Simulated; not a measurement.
# Ba2Br2F2, a composed functional: a self-consistent calculation at fixed positions

Program: an electronic-structure code (development build), plane waves with its own PAW datasets. The cell is a slab in vacuum. It was generated, and needn't be a real material.

## Input

Lengths are in Å, energies in eV and positions fractional. Keys for the starting density, mixing and convergence are left out.

```yaml
crystal:
  lattice:
    - [4.553429, 0.0, 0.0]
    - [0.012694, -7.405866, 0.0]
    - [0.0, 0.0, 19.52680119]
  atoms:
    - { symbol: Ba, position: [0.251542, 0.211943, 0.53940969] }
    - { symbol: Ba, position: [0.734065, 0.795745, 0.4364601] }
    - { symbol: Br, position: [0.242169, 0.636476, 0.54662621] }
    - { symbol: Br, position: [0.745181, 0.385013, 0.43917617] }
    - { symbol: F, position: [0.722478, 0.006776, 0.56470085] }
    - { symbol: F, position: [0.195549, 0.998305, 0.43529915] }
kpoints:
  mp_grid: { grid: [4, 3, 1], shift: [0.0, 0.5, 0.0] }
magnetization:
  spin_polarized: false
scf:
  occupations: { method: cold, width: 0.0418 }
  lower_state_search: "off"
hamiltonian:
  pseudopotentials: { kind: paw }
  xc:
    exchange: { pbe: { weight: 1.0, kappa: 0.922, mu: 0.2765 } }
    correlation: pbesol
efield:
  axis: 3
  dipole_correction: true
basis:
  ecutwfc: 420
```

## Result

- Free energy: -19323.9811 eV per cell, -3220.6635 eV per atom (its zero depends on the PAW datasets)
- Energy extrapolated to zero smearing: -19323.9811 eV per cell
- Valence electrons: 48
- k-points at the start of the run: 7
- Spin: not polarised

Electrons near each atom are the smooth valence density's integral over a sphere (radii in Å: Ba 1.40, Br 1.40, F 0.96). The spheres may overlap, only waves up to 11 Å⁻¹ are summed, and the values aren't ionic charges.

| Atom | Electrons |
|---|---|
| Ba 1 | 7.33 |
| Ba 2 | 7.32 |
| Br 3 | 6.11 |
| Br 4 | 6.14 |
| F 5 | 6.65 |
| F 6 | 6.69 |

Long-wave Fourier components of the smooth valence density, as the integral over the cell of the density times exp(-iG·r), in electrons:

| h k l | d, Å | Re | Im |
|---|---|---|---|
| 0 0 1 | 19.527 | -44.1 | -1.90 |
| 0 0 2 | 9.763 | 33.6 | 2.97 |
| 0 1 0 | 7.406 | 9.14 | 0.26 |
| 0 1 1 | 6.925 | -6.58 | 0.17 |
| 0 1 -1 | 6.925 | -9.99 | -0.24 |
| 0 0 3 | 6.509 | -19.3 | -2.77 |
| 0 1 2 | 5.900 | 2.86 | -0.86 |
| 0 1 -2 | 5.900 | 8.96 | -0.21 |
| 0 1 3 | 4.889 | 1.33 | 1.55 |
| 0 1 -3 | 4.889 | -6.24 | 0.91 |
| 0 0 4 | 4.882 | 4.78 | 1.44 |
| 1 0 0 | 4.553 | 0.51 | 0.27 |
| 1 0 1 | 4.434 | 1.32 | -0.80 |
| 1 0 -1 | 4.434 | -2.28 | 1.16 |

This state isn't known to be the ground state.
